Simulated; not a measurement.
# Dy2Mg2, a composed functional: a self-consistent calculation at fixed positions

Program: an electronic-structure code (development build), plane waves with its own PAW datasets. The cell is a crystal's, with a point defect. It was generated, and needn't be a real material.

## Input

Lengths are in Å, energies in eV and positions fractional. Keys for the starting density, mixing and convergence are left out.

```yaml
crystal:
  lattice:
    - [7.43536, 0.107409, 0.202806]
    - [0.053705, 3.766084, -0.008227]
    - [0.101403, -0.008227, 3.730461]
  atoms:
    - { symbol: Dy, position: [0.263289, 0.533605, 0.475716] }
    - { symbol: Mg, position: [0.760406, 0.453145, 0.46408] }
    - { symbol: Mg, position: [0.989135, 0.020536, 0.945559] }
    - { symbol: Dy, position: [0.442954, 0.016001, 0.95889] }
kpoints:
  mp_grid: { grid: [3, 5, 5], shift: [0.0, 0.5, 0.5] }
magnetization:
  spin_polarized: false
scf:
  occupations: { method: gaussian, width: 0.2406 }
  lower_state_search: "off"
hamiltonian:
  pseudopotentials: { kind: paw }
  xc: { exchange: { rpw86: 0.56, pbe: 0.44 }, correlation: pbe }
basis:
  ecutwfc: 420
```

## Result

- Free energy: -25135.0098 eV per cell, -6283.7524 eV per atom (its zero depends on the PAW datasets)
- Energy extrapolated to zero smearing: -25134.3936 eV per cell
- Valence electrons: 60
- k-points at the start of the run: 38
- Spin: not polarised

Electrons near each atom are the smooth valence density's integral over a sphere (radii in Å: Dy 1.40, Mg 1.40). The spheres may overlap, only waves up to 11 Å⁻¹ are summed, and the values aren't ionic charges.

| Atom | Electrons |
|---|---|
| Dy 1 | 18.11 |
| Mg 2 | 8.83 |
| Mg 3 | 8.90 |
| Dy 4 | 18.08 |

Long-wave Fourier components of the smooth valence density, as the integral over the cell of the density times exp(-iG·r), in electrons:

| h k l | d, Å | Re | Im |
|---|---|---|---|
| 1 0 0 | 7.425 | -8.76 | -14.7 |
| 0 1 0 | 3.765 | 0.52 | -1.68 |
| 0 0 1 | 3.726 | -0.56 | 2.37 |
| 2 0 0 | 3.712 | -3.37 | 14.0 |
| 1 0 1 | 3.406 | -4.02 | 1.32 |
| 1 1 0 | 3.398 | -0.05 | 1.82 |
| 1 -1 0 | 3.319 | -9.13 | 1.89 |
| 1 0 -1 | 3.260 | -5.17 | 2.56 |
| 2 0 1 | 2.705 | 30.9 | 13.2 |
| 2 1 0 | 2.682 | 33.6 | 3.54 |
| 0 1 -1 | 2.656 | 34.1 | -10.7 |
| 0 1 1 | 2.641 | 35.0 | 5.85 |
| 2 -1 0 | 2.606 | 31.5 | 7.79 |
| 2 0 -1 | 2.561 | 33.2 | -2.19 |

This state isn't known to be the ground state. Spin polarisation was switched off, and a magnetic state may lie much lower.
